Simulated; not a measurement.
# Hg4Au4La4, PBE: a self-consistent calculation at fixed positions

Program: an electronic-structure code (development build), plane waves with its own PAW datasets. The cell is disordered. It was generated, and needn't be a real material.

## Input

Lengths are in Å, energies in eV and positions fractional. Keys for the starting density, mixing and convergence are left out.

```yaml
crystal:
  lattice:
    - [6.361764, 0.630366, -0.274766]
    - [-0.003006, 7.399292, -1.139292]
    - [-0.396675, 0.264719, 6.519508]
  atoms:
    - { symbol: Hg, position: [0.761943, 0.981903, 0.464128] }
    - { symbol: Hg, position: [0.001634, 0.247756, 0.494035] }
    - { symbol: Hg, position: [0.639148, 0.277834, 0.680168] }
    - { symbol: Hg, position: [0.073213, 0.58478, 0.595529] }
    - { symbol: Au, position: [0.34726, 0.052977, 0.605218] }
    - { symbol: Au, position: [0.27326, 0.620046, 0.969859] }
    - { symbol: Au, position: [0.410842, 0.925882, 0.158448] }
    - { symbol: Au, position: [0.145325, 0.355932, 0.168763] }
    - { symbol: La, position: [0.826226, 0.681443, 0.123156] }
    - { symbol: La, position: [0.000904, 0.026479, 0.889859] }
    - { symbol: La, position: [0.567635, 0.674566, 0.625631] }
    - { symbol: La, position: [0.621408, 0.2791, 0.178594] }
kpoints:
  mp_grid: { grid: [3, 3, 3], shift: [0.0, 0.0, 0.0] }
magnetization:
  spin_polarized: false
scf:
  occupations: { method: fermi_dirac }
  lower_state_search: "off"
hamiltonian:
  pseudopotentials: { kind: paw }
  xc: pbe
basis:
  ecutwfc: 420
```

## Result

- Free energy: -132852.4055 eV per cell, -11071.0338 eV per atom (its zero depends on the PAW datasets)
- Energy extrapolated to zero smearing: -132852.2534 eV per cell
- Valence electrons: 200
- k-points at the start of the run: 14
- Spin: not polarised

Electrons near each atom are the smooth valence density's integral over a sphere (radii in Å: Hg 1.40, Au 1.40, La 1.40). The spheres may overlap, only waves up to 11 Å⁻¹ are summed, and the values aren't ionic charges.

| Atom | Electrons |
|---|---|
| Hg 1 | 18.94 |
| Hg 2 | 18.95 |
| Hg 3 | 18.88 |
| Hg 4 | 18.70 |
| Au 5 | 17.94 |
| Au 6 | 17.92 |
| Au 7 | 17.86 |
| Au 8 | 17.93 |
| La 9 | 8.29 |
| La 10 | 8.28 |
| La 11 | 8.25 |
| La 12 | 8.28 |

Long-wave Fourier components of the smooth valence density, as its integral over the cell times exp(-iG·r), in electrons:

| h k l | d, Å | Re | Im |
|---|---|---|---|
| 0 1 0 | 7.407 | 7.47 | -18.8 |
| 0 0 1 | 6.470 | -26.4 | 4.05 |
| 1 0 0 | 6.339 | 6.02 | -13.0 |
| 0 1 -1 | 5.141 | -18.9 | 28.7 |
| 1 1 0 | 5.055 | -13.6 | 5.46 |
| 1 0 -1 | 4.743 | -9.12 | -23.1 |
| 0 1 1 | 4.643 | -17.4 | 17.5 |
| 1 -1 0 | 4.608 | -35.1 | 23.9 |
| 1 0 1 | 4.340 | -16.8 | -28.3 |
| 1 1 -1 | 4.287 | 23.3 | -25.1 |
| 1 -1 -1 | 3.755 | -16.5 | 3.51 |
| 1 -1 1 | 3.752 | 25.5 | -7.90 |
| 1 1 1 | 3.737 | 2.75 | 24.0 |
| 0 2 0 | 3.704 | 3.02 | -10.8 |

This state isn't known to be the ground state.
